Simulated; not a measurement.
# Cu7Si2GdGa3, PBE: a self-consistent calculation at fixed positions

Program: an electronic-structure code (development build), plane waves with its own PAW datasets. The cell is a stack of two films. It was generated, and needn't be a real material.

## Input

Lengths are in Å, energies in eV and positions fractional. Keys for the starting density, mixing and convergence are left out.

```yaml
crystal:
  lattice:
    - [4.316639, 0.099004, -0.079928]
    - [-0.099004, -4.472489, -0.022782]
    - [-0.278437, 0.079362, 15.079265]
  atoms:
    - { symbol: Cu, position: [0.956437, 0.338918, 0.234689] }
    - { symbol: Cu, position: [0.992118, 0.34484, 0.554546] }
    - { symbol: Cu, position: [0.96362, 0.844465, 0.071668] }
    - { symbol: Cu, position: [0.985926, 0.8431, 0.389025] }
    - { symbol: Cu, position: [0.476094, 0.313039, 0.082425] }
    - { symbol: Cu, position: [0.494146, 0.344936, 0.395348] }
    - { symbol: Si, position: [0.479212, 0.84688, 0.227006] }
    - { symbol: Si, position: [0.487064, 0.848413, 0.547141] }
    - { symbol: Gd, position: [0.161869, 0.174107, 0.875458] }
    - { symbol: Cu, position: [0.619164, 0.673018, 0.960137] }
    - { symbol: Ga, position: [0.144834, 0.674187, 0.705287] }
    - { symbol: Ga, position: [0.687705, 0.142718, 0.710242] }
    - { symbol: Ga, position: [0.672918, 0.624313, 0.822121] }
kpoints:
  mp_grid: { grid: [4, 4, 2], shift: [0.0, 0.0, 0.0] }
magnetization:
  spin_polarized: false
scf:
  occupations: { method: fermi_dirac }
  lower_state_search: "off"
hamiltonian:
  pseudopotentials: { kind: paw }
  xc: pbe
basis:
  ecutwfc: 420
```

## Result

- Free energy: -68314.2457 eV per cell, -5254.9420 eV per atom (its zero depends on the PAW datasets)
- Energy extrapolated to zero smearing: -68313.7212 eV per cell
- Valence electrons: 198
- k-points at the start of the run: 20
- Spin: not polarised

Electrons near each atom are the smooth valence density's integral over a sphere (radii in Å: Cu 1.40, Si 1.40, Gd 1.40, Ga 1.40). The spheres may overlap, only waves up to 11 Å⁻¹ are summed, and the values aren't ionic charges.

| Atom | Electrons |
|---|---|
| Cu 1 | 17.98 |
| Cu 2 | 18.04 |
| Cu 3 | 18.13 |
| Cu 4 | 17.96 |
| Cu 5 | 18.09 |
| Cu 6 | 17.96 |
| Si 7 | 2.65 |
| Si 8 | 2.70 |
| Gd 9 | 15.76 |
| Cu 10 | 18.66 |
| Ga 11 | 11.80 |
| Ga 12 | 11.80 |
| Ga 13 | 12.27 |

Long-wave Fourier components of the smooth valence density, as its integral over the cell times exp(-iG·r), in electrons:

| h k l | d, Å | Re | Im |
|---|---|---|---|
| 0 0 1 | 15.071 | 14.5 | -2.92 |
| 0 0 2 | 7.535 | 11.7 | 10.0 |
| 0 0 3 | 5.024 | 10.4 | -25.2 |
| 0 1 0 | 4.469 | -20.4 | -14.4 |
| 1 0 0 | 4.311 | 20.4 | 17.8 |
| 0 1 -1 | 4.298 | 15.6 | 16.9 |
| 0 1 1 | 4.271 | -8.99 | 19.0 |
| 1 0 -1 | 4.186 | -21.4 | 15.7 |
| 1 0 1 | 4.105 | -21.0 | -1.17 |
| 0 1 -2 | 3.864 | 12.0 | 9.23 |
| 0 1 2 | 3.824 | -13.5 | 10.5 |
| 1 0 -2 | 3.804 | -11.0 | 14.3 |
| 0 0 4 | 3.768 | -16.5 | -5.22 |
| 1 0 2 | 3.683 | -11.7 | -14.1 |

This state isn't known to be the ground state.
